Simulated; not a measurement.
# F8Cs4Ag2, a composed functional: a self-consistent calculation at fixed positions

Program: an electronic-structure code (development build), plane waves with its own PAW datasets. The cell is a slab in vacuum. It was generated, and needn't be a real material.

## Input

Lengths are in Å, energies in eV and positions fractional. Keys for the starting density, mixing and convergence are left out.

```yaml
crystal:
  lattice:
    - [7.656115, 0.0, 0.0]
    - [1.274455, 4.444331, 0.0]
    - [0.0, 0.0, 24.76440187]
  atoms:
    - { symbol: F, position: [0.839144, 0.073408, 0.45550952] }
    - { symbol: F, position: [0.016394, 0.969909, 0.62703827] }
    - { symbol: F, position: [0.376464, 0.80246, 0.4019546] }
    - { symbol: F, position: [0.561063, 0.697597, 0.57143091] }
    - { symbol: Cs, position: [0.446147, 0.261933, 0.48917957] }
    - { symbol: Cs, position: [0.641577, 0.159175, 0.65676538] }
    - { symbol: Cs, position: [0.77047, 0.601951, 0.36506968] }
    - { symbol: Cs, position: [0.951217, 0.502045, 0.53691615] }
    - { symbol: F, position: [0.110793, 0.432524, 0.42568222] }
    - { symbol: F, position: [0.292415, 0.333314, 0.59695159] }
    - { symbol: F, position: [0.015909, 0.986309, 0.34323462] }
    - { symbol: F, position: [0.198944, 0.893488, 0.51234587] }
    - { symbol: Ag, position: [0.103718, 0.940144, 0.42765575] }
    - { symbol: Ag, position: [0.288746, 0.832508, 0.59685895] }
kpoints:
  mp_grid: { grid: [3, 4, 1], shift: [0.5, 0.5, 0.0] }
magnetization:
  spin_polarized: false
scf:
  occupations: { method: methfessel_paxton, width: 0.0476 }
  lower_state_search: "off"
hamiltonian:
  pseudopotentials: { kind: paw }
  xc: { exchange: slater, correlation: lda }
efield:
  axis: 3
  dipole_correction: true
  amplitude: 0.032
basis:
  ecutwfc: 420
```

## Result

- Free energy: -43290.2759 eV per cell, -3092.1626 eV per atom (its zero depends on the PAW datasets)
- Energy extrapolated to zero smearing: -43290.2713 eV per cell
- Valence electrons: 130
- k-points at the start of the run: 6
- Spin: not polarised

Electrons near each atom are the smooth valence density's integral over a sphere (radii in Å: F 0.96, Cs 1.40, Ag 1.40). The spheres may overlap, only waves up to 11 Å⁻¹ are summed, and the values aren't ionic charges.

| Atom | Electrons |
|---|---|
| F 1 | 6.63 |
| F 2 | 6.62 |
| F 3 | 6.59 |
| F 4 | 6.63 |
| Cs 5 | 6.68 |
| Cs 6 | 6.66 |
| Cs 7 | 6.67 |
| Cs 8 | 6.68 |
| F 9 | 6.62 |
| F 10 | 6.63 |
| F 11 | 6.58 |
| F 12 | 6.65 |
| Ag 13 | 17.94 |
| Ag 14 | 18.00 |

Long-wave Fourier components of the smooth valence density, as its integral over the cell times exp(-iG·r), in electrons:

| h k l | d, Å | Re | Im |
|---|---|---|---|
| 0 0 1 | 24.764 | -107 | 2.21 |
| 0 0 2 | 12.382 | 52.3 | -2.56 |
| 0 0 3 | 8.255 | 2.87 | 0.33 |
| 1 0 0 | 7.359 | 17.9 | -30.6 |
| 1 0 1 | 7.055 | -9.64 | 12.9 |
| 1 0 -1 | 7.055 | -19.7 | 44.3 |
| 1 0 2 | 6.326 | -1.31 | 1.55 |
| 1 0 -2 | 6.326 | 15.3 | -43.8 |
| 0 0 4 | 6.191 | -33.9 | 4.09 |
| 1 0 3 | 5.493 | 8.04 | -13.1 |
| 1 0 -3 | 5.493 | -7.60 | 26.5 |
| 0 0 5 | 4.953 | 37.3 | -9.62 |
| 1 0 4 | 4.738 | -5.73 | 24.8 |
| 1 0 -4 | 4.738 | -0.25 | -1.71 |

This state isn't known to be the ground state.
